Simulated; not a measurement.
# Hf2Hg4, a composed functional: a self-consistent calculation at fixed positions

Program: an electronic-structure code (development build), plane waves with its own PAW datasets. The cell is a known structure type with other elements put in, at an estimated volume, with no exact symmetry. It was generated, and needn't be a real material.

## Input

Lengths are in Å, energies in eV and positions fractional. Keys for the starting density, mixing and convergence are left out.

```yaml
crystal:
  lattice:
    - [0.03770165, 4.13384578, 4.15996731]
    - [4.25947275, -0.03440796, 4.23207692]
    - [4.27203293, 4.21851557, -0.04696815]
  atoms:
    - { symbol: Hf, position: [0.990965, 0.004719, 0.978573] }
    - { symbol: Hf, position: [0.251429, 0.23504, 0.242742] }
    - { symbol: Hg, position: [0.63313, 0.608519, 0.657881] }
    - { symbol: Hg, position: [0.14836, 0.643509, 0.544238] }
    - { symbol: Hg, position: [0.593532, 0.660305, 0.147879] }
    - { symbol: Hg, position: [0.59499, 0.152749, 0.608866] }
kpoints:
  mp_grid: { grid: [4, 4, 4], shift: [0.0, 0.5, 0.5] }
magnetization:
  spin_polarized: false
scf:
  occupations: { method: fermi_dirac }
  lower_state_search: "off"
hamiltonian:
  pseudopotentials: { kind: paw }
  xc: { exchange: r2scan, correlation: pbesol }
basis:
  ecutwfc: 500
```

## Result

- Free energy: -86855.1055 eV per cell, -14475.8509 eV per atom (its zero depends on the PAW datasets)
- Energy extrapolated to zero smearing: -86855.0130 eV per cell
- Valence electrons: 132
- k-points at the start of the run: 32
- Spin: not polarised

Electrons near each atom are the smooth valence density's integral over a sphere (radii in Å: Hf 1.40, Hg 1.40). The spheres may overlap, only waves up to 11 Å⁻¹ are summed, and the values aren't ionic charges.

| Atom | Electrons |
|---|---|
| Hf 1 | 23.54 |
| Hf 2 | 23.55 |
| Hg 3 | 18.61 |
| Hg 4 | 18.71 |
| Hg 5 | 18.70 |
| Hg 6 | 18.61 |

Long-wave Fourier components of the smooth valence density, as its integral over the cell times exp(-iG·r), in electrons:

| h k l | d, Å | Re | Im |
|---|---|---|---|
| 0 0 1 | 4.928 | -5.29 | -3.24 |
| 0 1 0 | 4.909 | 1.42 | 1.48 |
| 1 1 1 | 4.855 | -0.25 | -1.80 |
| 1 0 0 | 4.797 | -7.04 | -3.05 |
| 0 1 1 | 4.247 | 11.1 | -0.54 |
| 1 1 0 | 4.218 | 4.32 | -1.72 |
| 1 0 1 | 4.192 | -6.20 | 3.32 |
| 0 1 -1 | 3.016 | 31.8 | -1.04 |
| 1 2 1 | 3.002 | 32.8 | 4.33 |
| 1 1 2 | 3.001 | 31.1 | 27.6 |
| 1 0 -1 | 2.983 | 37.3 | 4.18 |
| 1 -1 0 | 2.966 | 33.5 | -1.21 |
| 2 1 1 | 2.932 | 33.1 | 11.1 |
| 0 1 2 | 2.567 | 23.4 | 29.5 |

This state isn't known to be the ground state.
